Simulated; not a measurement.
# Cs2Cl6Au2, r2SCAN: a self-consistent calculation at fixed positions

Program: an electronic-structure code (development build), plane waves with its own PAW datasets. The cell matches entry 2310082 of the Crystallography Open Database, at 1.003 times its volume per atom.

## Input

Lengths are in Å, energies in eV and positions fractional. Keys for the starting density, mixing and convergence are left out.

```yaml
crystal:
  lattice:
    - [-3.595783, 3.595783, 5.014579]
    - [3.595783, -3.595783, 5.014579]
    - [3.595783, 3.595783, -5.014579]
  atoms:
    - { symbol: Cs, position: [0.75, 0.25, 0.5] }
    - { symbol: Cs, position: [0.25, 0.75, 0.5] }
    - { symbol: Cl, position: [0.261, 0.261, 0.522] }
    - { symbol: Cl, position: [0.261, 0.739, 0.0] }
    - { symbol: Cl, position: [0.739, 0.739, 0.478] }
    - { symbol: Cl, position: [0.739, 0.261, 0.0] }
    - { symbol: Au, position: [0.5, 0.5, 0.0] }
    - { symbol: Cl, position: [0.204, 0.204, 0.0] }
    - { symbol: Cl, position: [0.796, 0.796, 0.0] }
    - { symbol: Au, position: [0.0, 0.0, 0.0] }
kpoints:
  mp_grid: { grid: [3, 3, 4], shift: [0.5, 0.5, 0.0] }
magnetization:
  spin_polarized: false
scf:
  occupations: { method: methfessel_paxton, width: 0.1927 }
  lower_state_search: "off"
hamiltonian:
  pseudopotentials: { kind: paw }
  xc: r2scan
basis:
  ecutwfc: 500
```

## Result

- Free energy: -44210.7128 eV per cell, -4421.0713 eV per atom (its zero depends on the PAW datasets)
- Energy extrapolated to zero smearing: -44210.7138 eV per cell
- Valence electrons: 98
- k-points at the start of the run: 14
- Spin: not polarised

Electrons near each atom are the smooth valence density's integral over a sphere (radii in Å: Cs 1.40, Cl 1.28, Au 1.40). The spheres may overlap, only waves up to 11 Å⁻¹ are summed, and the values aren't ionic charges.

| Atom | Electrons |
|---|---|
| Cs 1 | 6.69 |
| Cs 2 | 6.69 |
| Cl 3 | 6.25 |
| Cl 4 | 6.25 |
| Cl 5 | 6.25 |
| Cl 6 | 6.25 |
| Au 7 | 17.81 |
| Cl 8 | 6.59 |
| Cl 9 | 6.59 |
| Au 10 | 18.50 |

Long-wave Fourier components of the smooth valence density, as its integral over the cell times exp(-iG·r), in electrons:

| h k l | d, Å | Re | Im |
|---|---|---|---|
| 0 1 0 | 5.844 | 1.72 | 0.00 |
| 0 1 -1 | 5.844 | 1.72 | 0.00 |
| 1 0 0 | 5.844 | 1.72 | 0.00 |
| 1 0 -1 | 5.844 | 1.72 | 0.00 |
| 0 0 1 | 5.085 | 30.9 | 0.00 |
| 1 -1 0 | 5.085 | 30.9 | 0.00 |
| 1 1 -1 | 5.015 | 32.4 | 0.00 |
| 1 -1 1 | 3.596 | 26.2 | 0.00 |
| 1 -1 -1 | 3.596 | 26.2 | 0.00 |
| 0 2 -1 | 3.571 | 27.3 | 0.00 |
| 1 1 0 | 3.571 | 27.3 | 0.00 |
| 1 1 -2 | 3.571 | 27.3 | 0.00 |
| 2 0 -1 | 3.571 | 27.3 | 0.00 |
| 0 1 1 | 3.062 | 3.04 | 0.00 |

This state isn't known to be the ground state.
